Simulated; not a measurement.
# P2Ni2Ca, PBE: a self-consistent calculation at fixed positions

Program: an electronic-structure code (development build), plane waves with its own PAW datasets. The cell is disordered. It was generated, and needn't be a real material.

## Input

Lengths are in Å, energies in eV and positions fractional. Keys for the starting density, mixing and convergence are left out.

```yaml
crystal:
  lattice:
    - [4.044108, 0.19413, -0.020868]
    - [0.220981, 4.058595, -0.206852]
    - [-0.680074, 0.114228, 4.925472]
  atoms:
    - { symbol: P, position: [0.804528, 0.533594, 0.750691] }
    - { symbol: P, position: [0.679709, 0.927361, 0.433678] }
    - { symbol: Ni, position: [0.079504, 0.237199, 0.2912] }
    - { symbol: Ni, position: [0.527352, 0.489689, 0.133334] }
    - { symbol: Ca, position: [0.24722, 0.991709, 0.798962] }
kpoints:
  mp_grid: { grid: [5, 5, 4], shift: [0.5, 0.0, 0.0] }
magnetization:
  spin_polarized: false
scf:
  occupations: { method: fermi_dirac }
  lower_state_search: "off"
hamiltonian:
  pseudopotentials: { kind: paw }
  xc: pbe
basis:
  ecutwfc: 420
```

## Result

- Free energy: -15007.8863 eV per cell, -3001.5773 eV per atom (its zero depends on the PAW datasets)
- Energy extrapolated to zero smearing: -15007.8281 eV per cell
- Valence electrons: 56
- k-points at the start of the run: 51
- Spin: not polarised

Electrons near each atom are the smooth valence density's integral over a sphere (radii in Å: P 1.39, Ni 1.38, Ca 1.40). The spheres may overlap, only waves up to 11 Å⁻¹ are summed, and the values aren't ionic charges.

| Atom | Electrons |
|---|---|
| P 1 | 4.60 |
| P 2 | 4.68 |
| Ni 3 | 17.57 |
| Ni 4 | 17.68 |
| Ca 5 | 8.80 |

Long-wave Fourier components of the smooth valence density, as its integral over the cell times exp(-iG·r), in electrons:

| h k l | d, Å | Re | Im |
|---|---|---|---|
| 0 0 1 | 4.923 | 5.88 | -18.0 |
| 0 1 0 | 4.048 | -7.27 | -14.0 |
| 1 0 0 | 3.989 | -1.72 | -6.52 |
| 1 0 -1 | 3.332 | -11.6 | 0.27 |
| 0 1 -1 | 3.159 | 4.96 | -9.89 |
| 0 1 1 | 3.095 | -23.7 | 14.4 |
| 1 1 0 | 2.992 | 6.11 | -19.9 |
| 1 0 1 | 2.909 | -11.4 | -0.45 |
| 1 -1 0 | 2.711 | 19.3 | 2.65 |
| 1 1 -1 | 2.704 | 17.0 | 4.20 |
| 0 0 2 | 2.462 | -16.1 | -2.69 |
| 1 -1 -1 | 2.459 | -7.33 | 8.75 |
| 1 1 1 | 2.432 | 3.80 | -4.09 |
| 1 -1 1 | 2.299 | 18.4 | -21.2 |

This state isn't known to be the ground state.
